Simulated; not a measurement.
# Tl4Ga4Se8, r2SCAN: a self-consistent calculation at fixed positions

Program: an electronic-structure code (development build), plane waves with its own PAW datasets. The cell is a known structure type with other elements put in, then strained and with its atoms displaced. It was generated, and needn't be a real material.

## Input

Lengths are in Å, energies in eV and positions fractional. Keys for the starting density, mixing and convergence are left out.

```yaml
crystal:
  lattice:
    - [6.046831, 0.162203, -0.016476]
    - [-1.257895, 5.907849, -0.030399]
    - [-1.810484, -2.823395, 10.785097]
  atoms:
    - { symbol: Tl, position: [0.559181, 0.292847, 0.653371] }
    - { symbol: Tl, position: [0.425735, 0.700834, 0.339998] }
    - { symbol: Tl, position: [0.110722, 0.284039, 0.908606] }
    - { symbol: Tl, position: [0.887148, 0.712212, 0.071787] }
    - { symbol: Ga, position: [0.578387, 0.221709, 0.153016] }
    - { symbol: Ga, position: [0.398388, 0.806229, 0.850994] }
    - { symbol: Ga, position: [0.020749, 0.221891, 0.397066] }
    - { symbol: Ga, position: [0.957045, 0.783005, 0.581718] }
    - { symbol: Se, position: [0.398071, 0.814155, 0.088061] }
    - { symbol: Se, position: [0.559868, 0.16339, 0.910466] }
    - { symbol: Se, position: [0.998099, 0.216656, 0.170498] }
    - { symbol: Se, position: [0.996065, 0.766186, 0.829403] }
    - { symbol: Se, position: [0.638652, 0.21847, 0.38677] }
    - { symbol: Se, position: [0.36279, 0.790679, 0.629405] }
    - { symbol: Se, position: [0.971813, 0.803682, 0.342042] }
    - { symbol: Se, position: [0.026487, 0.177359, 0.653761] }
kpoints:
  mp_grid: { grid: [3, 3, 2], shift: [0.5, 0.0, 0.0] }
magnetization:
  spin_polarized: false
scf:
  occupations: { method: gaussian, width: 0.0598 }
  lower_state_search: "off"
hamiltonian:
  pseudopotentials: { kind: paw }
  xc: r2scan
basis:
  ecutwfc: 500
```

## Result

- Free energy: -104823.0383 eV per cell, -6551.4399 eV per atom (its zero depends on the PAW datasets)
- Energy extrapolated to zero smearing: -104823.0364 eV per cell
- Valence electrons: 232
- k-points at the start of the run: 10
- Spin: not polarised

Electrons near each atom are the smooth valence density's integral over a sphere (radii in Å: Tl 1.40, Ga 1.40, Se 1.40). The spheres may overlap, only waves up to 11 Å⁻¹ are summed, and the values aren't ionic charges.

| Atom | Electrons |
|---|---|
| Tl 1 | 11.24 |
| Tl 2 | 11.24 |
| Tl 3 | 11.28 |
| Tl 4 | 11.26 |
| Ga 5 | 11.93 |
| Ga 6 | 12.42 |
| Ga 7 | 12.04 |
| Ga 8 | 12.00 |
| Se 9 | 15.09 |
| Se 10 | 15.28 |
| Se 11 | 15.03 |
| Se 12 | 15.05 |
| Se 13 | 15.09 |
| Se 14 | 15.07 |
| Se 15 | 15.05 |
| Se 16 | 15.13 |

Long-wave Fourier components of the smooth valence density, as its integral over the cell times exp(-iG·r), in electrons:

| h k l | d, Å | Re | Im |
|---|---|---|---|
| 0 0 1 | 10.764 | 2.93 | 0.49 |
| 1 0 0 | 5.806 | 13.5 | -3.17 |
| 0 1 0 | 5.744 | 34.3 | 0.90 |
| 0 1 -1 | 5.707 | 13.0 | -1.29 |
| 1 0 -1 | 5.649 | -33.1 | -3.24 |
| 0 0 2 | 5.382 | -7.86 | 2.01 |
| 1 0 1 | 4.700 | 3.15 | -6.39 |
| 1 -1 0 | 4.644 | -28.6 | -4.86 |
| 0 1 1 | 4.604 | -10.5 | 5.17 |
| 0 1 -2 | 4.547 | -1.59 | 1.93 |
| 1 0 -2 | 4.460 | -3.10 | 1.44 |
| 1 -1 1 | 4.315 | -4.21 | -2.48 |
| 1 -1 -1 | 4.216 | -24.9 | -0.57 |
| 1 1 -1 | 3.862 | -24.5 | 3.62 |

This state isn't known to be the ground state.
